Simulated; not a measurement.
# F6CrK2, PBEsol: a self-consistent calculation at fixed positions

Program: an electronic-structure code (development build), plane waves with its own PAW datasets. The cell is a crystal's, with a point defect. It was generated, and needn't be a real material.

## Input

Lengths are in Å, energies in eV and positions fractional. Keys for the starting density, mixing and convergence are left out.

```yaml
crystal:
  lattice:
    - [-0.368812, 5.860778, 0.157595]
    - [2.822944, 3.055661, 4.371438]
    - [2.817715, 2.823241, -4.210291]
  atoms:
    - { symbol: F, position: [0.979405, 0.245181, 0.237546] }
    - { symbol: F, position: [0.043102, 0.763772, 0.726489] }
    - { symbol: F, position: [0.480997, 0.256537, 0.770266] }
    - { symbol: F, position: [0.488132, 0.776045, 0.221697] }
    - { symbol: F, position: [0.467244, 0.277189, 0.27278] }
    - { symbol: F, position: [0.579296, 0.706298, 0.69531] }
    - { symbol: Cr, position: [0.505485, 0.513225, 0.495165] }
    - { symbol: K, position: [0.018329, 0.239843, 0.765985] }
    - { symbol: K, position: [0.027079, 0.742336, 0.245594] }
kpoints:
  mp_grid: { grid: [4, 4, 4], shift: [0.0, 0.5, 0.0] }
magnetization:
  spin_polarized: false
scf:
  occupations: { method: fermi_dirac }
  lower_state_search: "off"
hamiltonian:
  pseudopotentials: { kind: paw }
  xc: pbesol
basis:
  ecutwfc: 420
```

## Result

- Free energy: -11187.4999 eV per cell, -1243.0555 eV per atom (its zero depends on the PAW datasets)
- Energy extrapolated to zero smearing: -11187.3158 eV per cell
- Valence electrons: 74
- k-points at the start of the run: 32
- Spin: not polarised

Electrons near each atom are the smooth valence density's integral over a sphere (radii in Å: F 0.96, Cr 1.40, K 1.40). The spheres may overlap, only waves up to 11 Å⁻¹ are summed, and the values aren't ionic charges.

| Atom | Electrons |
|---|---|
| F 1 | 6.60 |
| F 2 | 6.60 |
| F 3 | 6.56 |
| F 4 | 6.56 |
| F 5 | 6.58 |
| F 6 | 6.61 |
| Cr 7 | 13.20 |
| K 8 | 7.81 |
| K 9 | 7.81 |

Long-wave Fourier components of the smooth valence density, as its integral over the cell times exp(-iG·r), in electrons:

| h k l | d, Å | Re | Im |
|---|---|---|---|
| 1 1 0 | 4.961 | 12.4 | -1.52 |
| 0 1 0 | 4.925 | -12.5 | 0.65 |
| 0 0 1 | 4.904 | -12.0 | -0.74 |
| 1 0 1 | 4.718 | 10.8 | -0.16 |
| 1 0 0 | 4.322 | -9.99 | -1.86 |
| 0 1 -1 | 4.286 | 10.6 | -3.22 |
| 1 1 1 | 4.070 | -10.3 | -0.97 |
| 1 1 -1 | 3.100 | -8.41 | 1.32 |
| 1 2 0 | 3.013 | -7.74 | 1.82 |
| 0 1 1 | 2.999 | 9.56 | -3.53 |
| 1 -1 1 | 2.989 | -7.80 | 5.79 |
| 2 1 1 | 2.928 | 9.00 | -0.41 |
| 1 0 2 | 2.893 | -8.12 | 2.29 |
| 1 2 -1 | 2.624 | 12.0 | -2.94 |

This state isn't known to be the ground state.
